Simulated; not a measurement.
# Cu4NiYb, PBE: a self-consistent calculation at fixed positions

Program: an electronic-structure code (development build), plane waves with its own PAW datasets. The cell is a known structure type with other elements put in, at an estimated volume. It was generated, and needn't be a real material.

## Input

Lengths are in Å, energies in eV and positions fractional. Keys for the starting density, mixing and convergence are left out.

```yaml
crystal:
  lattice:
    - [0.0, 3.44560348, 3.44560348]
    - [3.44560348, 0.0, 3.44560348]
    - [3.44560348, 3.44560348, 0.0]
  atoms:
    - { symbol: Cu, position: [0.37413, 0.37413, 0.37413] }
    - { symbol: Cu, position: [0.87761, 0.37413, 0.37413] }
    - { symbol: Cu, position: [0.37413, 0.37413, 0.87761] }
    - { symbol: Cu, position: [0.37413, 0.87761, 0.37413] }
    - { symbol: Ni, position: [0.0, 0.0, 0.0] }
    - { symbol: Yb, position: [0.75, 0.75, 0.75] }
kpoints:
  mp_grid: { grid: [5, 5, 5], shift: [0.0, 0.0, 0.0] }
magnetization:
  spin_polarized: false
scf:
  occupations: { method: fermi_dirac }
  lower_state_search: "off"
hamiltonian:
  pseudopotentials: { kind: paw }
  xc: pbe
basis:
  ecutwfc: 420
```

## Result

- Free energy: -46135.9690 eV per cell, -7689.3282 eV per atom (its zero depends on the PAW datasets)
- Energy extrapolated to zero smearing: -46135.8862 eV per cell
- Valence electrons: 118
- k-points at the start of the run: 10
- Spin: not polarised

Electrons near each atom are the smooth valence density's integral over a sphere (radii in Å: Cu 1.40, Ni 1.38, Yb 1.40). The spheres may overlap, only waves up to 11 Å⁻¹ are summed, and the values aren't ionic charges.

| Atom | Electrons |
|---|---|
| Cu 1 | 18.94 |
| Cu 2 | 18.94 |
| Cu 3 | 18.94 |
| Cu 4 | 18.94 |
| Ni 5 | 17.32 |
| Yb 6 | 22.13 |

Long-wave Fourier components of the smooth valence density, as its integral over the cell times exp(-iG·r), in electrons:

| h k l | d, Å | Re | Im |
|---|---|---|---|
| 0 0 1 | 3.979 | -7.25 | -4.33 |
| 0 1 0 | 3.979 | -7.25 | -4.33 |
| 1 0 0 | 3.979 | -7.25 | -4.33 |
| 1 1 1 | 3.979 | -7.25 | 4.33 |
| 0 1 1 | 3.446 | -3.88 | 0.00 |
| 1 0 1 | 3.446 | -3.88 | 0.00 |
| 1 1 0 | 3.446 | -3.88 | 0.00 |
| 1 2 1 | 2.436 | 26.4 | 0.00 |
| 2 1 1 | 2.436 | 26.4 | 0.00 |
| 0 1 -1 | 2.436 | 26.4 | 0.00 |
| 1 0 -1 | 2.436 | 26.4 | 0.00 |
| 1 1 2 | 2.436 | 26.4 | 0.00 |
| 1 -1 0 | 2.436 | 26.4 | 0.00 |
| 0 1 2 | 2.078 | 27.4 | -28.8 |

This state isn't known to be the ground state.
